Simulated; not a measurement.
# NaCuZr2F11, r2SCAN: a self-consistent calculation at fixed positions

Program: an electronic-structure code (development build), plane waves with its own PAW datasets. The cell is a known structure type with other elements put in, at an estimated volume. It was generated, and needn't be a real material.

## Input

Lengths are in Å, energies in eV and positions fractional. Keys for the starting density, mixing and convergence are left out.

```yaml
crystal:
  lattice:
    - [4.47062154, 3.31643269, 0.0]
    - [4.47062154, -3.31643269, 0.0]
    - [3.37483556, 0.0, -6.86461573]
  atoms:
    - { symbol: Na, position: [0.0, 0.0, 0.0] }
    - { symbol: Cu, position: [0.0, 0.0, 0.5] }
    - { symbol: Zr, position: [0.50534, 0.50534, 0.76385] }
    - { symbol: Zr, position: [0.49466, 0.49466, 0.23615] }
    - { symbol: F, position: [0.5, 0.5, 0.5] }
    - { symbol: F, position: [0.3293, 0.6707, 0.0] }
    - { symbol: F, position: [0.6707, 0.3293, 0.0] }
    - { symbol: F, position: [0.2472, 0.2472, 0.3502] }
    - { symbol: F, position: [0.7528, 0.7528, 0.6498] }
    - { symbol: F, position: [0.267, 0.267, 0.8911] }
    - { symbol: F, position: [0.733, 0.733, 0.1089] }
    - { symbol: F, position: [0.222, 0.8098, 0.6862] }
    - { symbol: F, position: [0.1902, 0.778, 0.3138] }
    - { symbol: F, position: [0.778, 0.1902, 0.3138] }
    - { symbol: F, position: [0.8098, 0.222, 0.6862] }
kpoints:
  mp_grid: { grid: [4, 4, 3], shift: [0.5, 0.5, 0.0] }
magnetization:
  spin_polarized: false
scf:
  occupations: { method: fermi_dirac, width: 0.041 }
  lower_state_search: "off"
hamiltonian:
  pseudopotentials: { kind: paw }
  xc: r2scan
basis:
  ecutwfc: 500
```

## Result

- Free energy: -25436.4975 eV per cell, -1695.7665 eV per atom (its zero depends on the PAW datasets)
- Energy extrapolated to zero smearing: -25436.4628 eV per cell
- Valence electrons: 129
- k-points at the start of the run: 16
- Spin: not polarised

Electrons near each atom are the smooth valence density's integral over a sphere (radii in Å: Na 1.40, Cu 1.40, Zr 1.40, F 0.96). The spheres may overlap, only waves up to 11 Å⁻¹ are summed, and the values aren't ionic charges.

| Atom | Electrons |
|---|---|
| Na 1 | 8.49 |
| Cu 2 | 18.64 |
| Zr 3 | 10.57 |
| Zr 4 | 10.57 |
| F 5 | 6.84 |
| F 6 | 6.82 |
| F 7 | 6.82 |
| F 8 | 6.78 |
| F 9 | 6.78 |
| F 10 | 6.79 |
| F 11 | 6.79 |
| F 12 | 6.78 |
| F 13 | 6.78 |
| F 14 | 6.78 |
| F 15 | 6.78 |

Long-wave Fourier components of the smooth valence density, as its integral over the cell times exp(-iG·r), in electrons:

| h k l | d, Å | Re | Im |
|---|---|---|---|
| 0 0 1 | 6.865 | -8.96 | 0.00 |
| 0 1 0 | 5.112 | 0.47 | 0.00 |
| 1 0 0 | 5.112 | 0.47 | 0.00 |
| 0 1 1 | 4.797 | -16.2 | 0.00 |
| 1 0 1 | 4.797 | -16.2 | 0.00 |
| 1 1 1 | 4.415 | -9.28 | 0.00 |
| 1 1 0 | 4.012 | 56.4 | 0.00 |
| 0 1 -1 | 3.639 | -10.9 | 0.00 |
| 1 0 -1 | 3.639 | -10.9 | 0.00 |
| 1 1 2 | 3.473 | 6.74 | 0.00 |
| 0 0 2 | 3.432 | 9.19 | 0.00 |
| 1 -1 0 | 3.316 | 37.5 | 0.00 |
| 0 1 2 | 3.313 | 40.2 | 0.00 |
| 1 0 2 | 3.313 | 40.2 | 0.00 |

This state isn't known to be the ground state.
